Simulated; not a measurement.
# F6CdSn, PBE: a self-consistent calculation at fixed positions

Program: an electronic-structure code (development build), plane waves with its own PAW datasets. The cell is disordered. It was generated, and needn't be a real material.

## Input

Lengths are in Å, energies in eV and positions fractional. Keys for the starting density, mixing and convergence are left out.

```yaml
crystal:
  lattice:
    - [3.745397, 1.321693, -0.065661]
    - [-0.155751, 6.354865, 0.261491]
    - [0.408951, -1.447134, 5.454864]
  atoms:
    - { symbol: F, position: [0.977705, 0.363783, 0.49571] }
    - { symbol: F, position: [0.44138, 0.968969, 0.692814] }
    - { symbol: F, position: [0.4887, 0.292695, 0.635492] }
    - { symbol: F, position: [0.964145, 0.038699, 0.509597] }
    - { symbol: F, position: [0.605316, 0.680287, 0.183387] }
    - { symbol: F, position: [0.13395, 0.689546, 0.362632] }
    - { symbol: Cd, position: [0.524814, 0.249787, 0.132258] }
    - { symbol: Sn, position: [0.070468, 0.720282, 0.855137] }
kpoints:
  mp_grid: { grid: [5, 3, 3], shift: [0.0, 0.0, 0.0] }
magnetization:
  spin_polarized: false
scf:
  occupations: { method: fermi_dirac }
  lower_state_search: "off"
hamiltonian:
  pseudopotentials: { kind: paw }
  xc: pbe
basis:
  ecutwfc: 420
```

## Result

- Free energy: -19117.2936 eV per cell, -2389.6617 eV per atom (its zero depends on the PAW datasets)
- Energy extrapolated to zero smearing: -19117.1599 eV per cell
- Valence electrons: 76
- k-points at the start of the run: 23
- Spin: not polarised

Electrons near each atom are the smooth valence density's integral over a sphere (radii in Å: F 0.96, Cd 1.40, Sn 1.40). The spheres may overlap, only waves up to 11 Å⁻¹ are summed, and the values aren't ionic charges.

| Atom | Electrons |
|---|---|
| F 1 | 6.49 |
| F 2 | 6.51 |
| F 3 | 6.49 |
| F 4 | 6.41 |
| F 5 | 6.53 |
| F 6 | 6.48 |
| Cd 7 | 18.20 |
| Sn 8 | 11.68 |

Long-wave Fourier components of the smooth valence density, as its integral over the cell times exp(-iG·r), in electrons:

| h k l | d, Å | Re | Im |
|---|---|---|---|
| 0 1 0 | 5.906 | -0.59 | -5.60 |
| 0 0 1 | 5.519 | -2.89 | -3.52 |
| 0 1 -1 | 4.559 | 3.14 | -4.08 |
| 1 0 0 | 3.776 | -7.17 | -2.80 |
| 1 1 0 | 3.750 | 4.75 | 21.0 |
| 0 1 1 | 3.654 | -9.22 | 10.9 |
| 1 1 -1 | 3.260 | -1.92 | 15.1 |
| 1 0 1 | 3.171 | -7.66 | 10.6 |
| 1 0 -1 | 3.064 | -20.4 | -5.83 |
| 1 1 1 | 2.965 | 0.16 | 6.79 |
| 0 2 0 | 2.953 | -23.6 | -3.12 |
| 0 2 -1 | 2.878 | -6.84 | -17.8 |
| 1 -1 0 | 2.811 | -9.42 | -18.3 |
| 1 2 0 | 2.780 | 9.31 | -2.12 |

This state isn't known to be the ground state.
